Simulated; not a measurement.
# Nb2Br8, HSE06: a self-consistent calculation at fixed positions

Program: an electronic-structure code (development build), plane waves with its own PAW datasets. The cell is strained, with displaced atoms. It was generated, and needn't be a real material.

## Input

Lengths are in Å, energies in eV and positions fractional. Keys for the starting density, mixing and convergence are left out.

```yaml
crystal:
  lattice:
    - [0.004581, 7.002349, 0.087901]
    - [3.926701, -3.441292, 4.342339]
    - [4.526412, 3.446785, -4.563659]
  atoms:
    - { symbol: Nb, position: [0.212637, 0.00447, 0.010266] }
    - { symbol: Nb, position: [0.774557, 0.012071, 0.012835] }
    - { symbol: Br, position: [0.217654, 0.2618, 0.830334] }
    - { symbol: Br, position: [0.774722, 0.736691, 0.179775] }
    - { symbol: Br, position: [0.289822, 0.737533, 0.699289] }
    - { symbol: Br, position: [0.233247, 0.247383, 0.309255] }
    - { symbol: Br, position: [0.691205, 0.255463, 0.319222] }
    - { symbol: Br, position: [0.771198, 0.760888, 0.691549] }
    - { symbol: Br, position: [0.699735, 0.218006, 0.832276] }
    - { symbol: Br, position: [0.303616, 0.772598, 0.17463] }
kpoints:
  mp_grid: { grid: [2, 2, 2], shift: [0, 0, 0] }
magnetization:
  spin_polarized: false
scf:
  occupations: { method: fermi_dirac }
hamiltonian:
  pseudopotentials: { kind: paw }
  xc: hse06
basis:
  ecutwfc: 420
```

## Result

The hybrid ran on the mesh above. Its free energy and density were then corrected to a 3×3×3 mesh, by adding the change that a PBE run showed between the two meshes.

- Free energy: -31397.5579 eV per cell, -3139.7558 eV per atom (its zero depends on the PAW datasets)
- Valence electrons: 82
- k-points at the start of the run: 8
- Spin: not polarised

Electrons near each atom are the smooth valence density's integral over a sphere (radii in Å: Nb 1.40, Br 1.40). The spheres may overlap, only waves up to 11 Å⁻¹ are summed, and the values aren't ionic charges.

| Atom | Electrons |
|---|---|
| Nb 1 | 11.36 |
| Nb 2 | 11.37 |
| Br 3 | 6.24 |
| Br 4 | 6.21 |
| Br 5 | 6.13 |
| Br 6 | 6.19 |
| Br 7 | 6.17 |
| Br 8 | 6.15 |
| Br 9 | 6.20 |
| Br 10 | 6.17 |

Long-wave Fourier components of the smooth valence density, as its integral over the cell times exp(-iG·r), in electrons:

| h k l | d, Å | Re | Im |
|---|---|---|---|
| 0 0 1 | 6.444 | 24.0 | -1.53 |
| 0 1 0 | 5.876 | 22.0 | -0.94 |
| 1 0 0 | 5.589 | 0.49 | 0.05 |
| 1 -1 1 | 5.453 | -0.57 | 0.25 |
| 1 0 1 | 5.392 | 3.96 | 0.31 |
| 1 -1 0 | 5.374 | 3.73 | 0.69 |
| 0 1 -1 | 4.487 | 20.1 | 0.18 |
| 0 1 1 | 4.210 | 16.8 | -1.91 |
| 1 0 -1 | 3.585 | 3.03 | -0.70 |
| 1 -1 2 | 3.518 | 3.19 | -0.91 |
| 2 -1 1 | 3.500 | -13.8 | -1.57 |
| 1 -1 -1 | 3.455 | 4.63 | 1.14 |
| 1 0 2 | 3.431 | 4.74 | -0.21 |
| 1 1 0 | 3.384 | 2.40 | 0.68 |

This state isn't known to be the ground state.
